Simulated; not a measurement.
# Tl2Sm4Pb2Cl2O2H2, PBE: a self-consistent calculation at fixed positions

Program: an electronic-structure code (development build), plane waves with its own PAW datasets. The cell is a stack of two films. It was generated, and needn't be a real material.

## Input

Lengths are in Å, energies in eV and positions fractional. Keys for the starting density, mixing and convergence are left out.

```yaml
crystal:
  lattice:
    - [4.847586, -0.010151, -0.107221]
    - [-2.434692, 5.226775, 0.040916]
    - [-0.309008, -0.034073, 14.03522]
  atoms:
    - { symbol: Tl, position: [0.304997, 0.461932, 0.331818] }
    - { symbol: Tl, position: [0.618436, 0.117247, 0.070768] }
    - { symbol: Sm, position: [0.301228, 0.44308, 0.061047] }
    - { symbol: Sm, position: [0.63185, 0.1256, 0.334883] }
    - { symbol: Sm, position: [0.951541, 0.790728, 0.198774] }
    - { symbol: Sm, position: [0.945725, 0.791257, 0.465612] }
    - { symbol: Pb, position: [0.131648, 0.684267, 0.866177] }
    - { symbol: Pb, position: [0.622462, 0.674598, 0.649827] }
    - { symbol: Cl, position: [0.397469, 0.230641, 0.890919] }
    - { symbol: Cl, position: [0.355419, 0.113864, 0.618681] }
    - { symbol: O, position: [0.035294, 0.500272, 0.72342] }
    - { symbol: O, position: [0.706029, 0.826101, 0.80049] }
    - { symbol: H, position: [0.966297, 0.341971, 0.720232] }
    - { symbol: H, position: [0.803094, 0.016005, 0.794564] }
kpoints:
  mp_grid: { grid: [4, 4, 2], shift: [0.5, 0.5, 0.0] }
magnetization:
  spin_polarized: false
scf:
  occupations: { method: fermi_dirac }
  lower_state_search: "off"
hamiltonian:
  pseudopotentials: { kind: paw }
  xc: pbe
basis:
  ecutwfc: 420
```

## Result

- Free energy: -82988.4512 eV per cell, -5927.7465 eV per atom (its zero depends on the PAW datasets)
- Energy extrapolated to zero smearing: -82986.7921 eV per cell
- Valence electrons: 146
- k-points at the start of the run: 16
- Spin: not polarised

Electrons near each atom are the smooth valence density's integral over a sphere (radii in Å: Tl 1.40, Sm 1.40, Pb 1.40, Cl 1.28, O 0.95, H 0.66). The spheres may overlap, only waves up to 11 Å⁻¹ are summed, and the values aren't ionic charges.

| Atom | Electrons |
|---|---|
| Tl 1 | 11.42 |
| Tl 2 | 11.41 |
| Sm 3 | 13.76 |
| Sm 4 | 13.76 |
| Sm 5 | 13.67 |
| Sm 6 | 13.72 |
| Pb 7 | 11.87 |
| Pb 8 | 11.90 |
| Cl 9 | 6.21 |
| Cl 10 | 6.17 |
| O 11 | 5.94 |
| O 12 | 5.75 |
| H 13 | 1.50 |
| H 14 | 0.99 |

Long-wave Fourier components of the smooth valence density, as its integral over the cell times exp(-iG·r), in electrons:

| h k l | d, Å | Re | Im |
|---|---|---|---|
| 0 0 1 | 14.025 | 3.72 | -10.2 |
| 0 0 2 | 7.012 | -8.86 | 2.98 |
| 0 1 0 | 5.222 | -6.04 | 16.3 |
| 0 1 -1 | 4.902 | 7.27 | -3.33 |
| 0 1 1 | 4.886 | -19.2 | -19.3 |
| 0 0 3 | 4.675 | 10.2 | -11.7 |
| 1 -1 0 | 4.402 | 5.43 | -5.48 |
| 1 0 0 | 4.387 | -2.76 | -0.49 |
| 1 -1 -1 | 4.246 | -10.5 | 7.48 |
| 1 0 -1 | 4.238 | -6.90 | -13.3 |
| 0 1 -2 | 4.198 | 1.72 | -10.1 |
| 0 1 2 | 4.178 | 4.14 | -6.90 |
| 1 -1 1 | 4.155 | -11.0 | 7.52 |
| 1 0 1 | 4.138 | -2.28 | -12.6 |

This state isn't known to be the ground state.
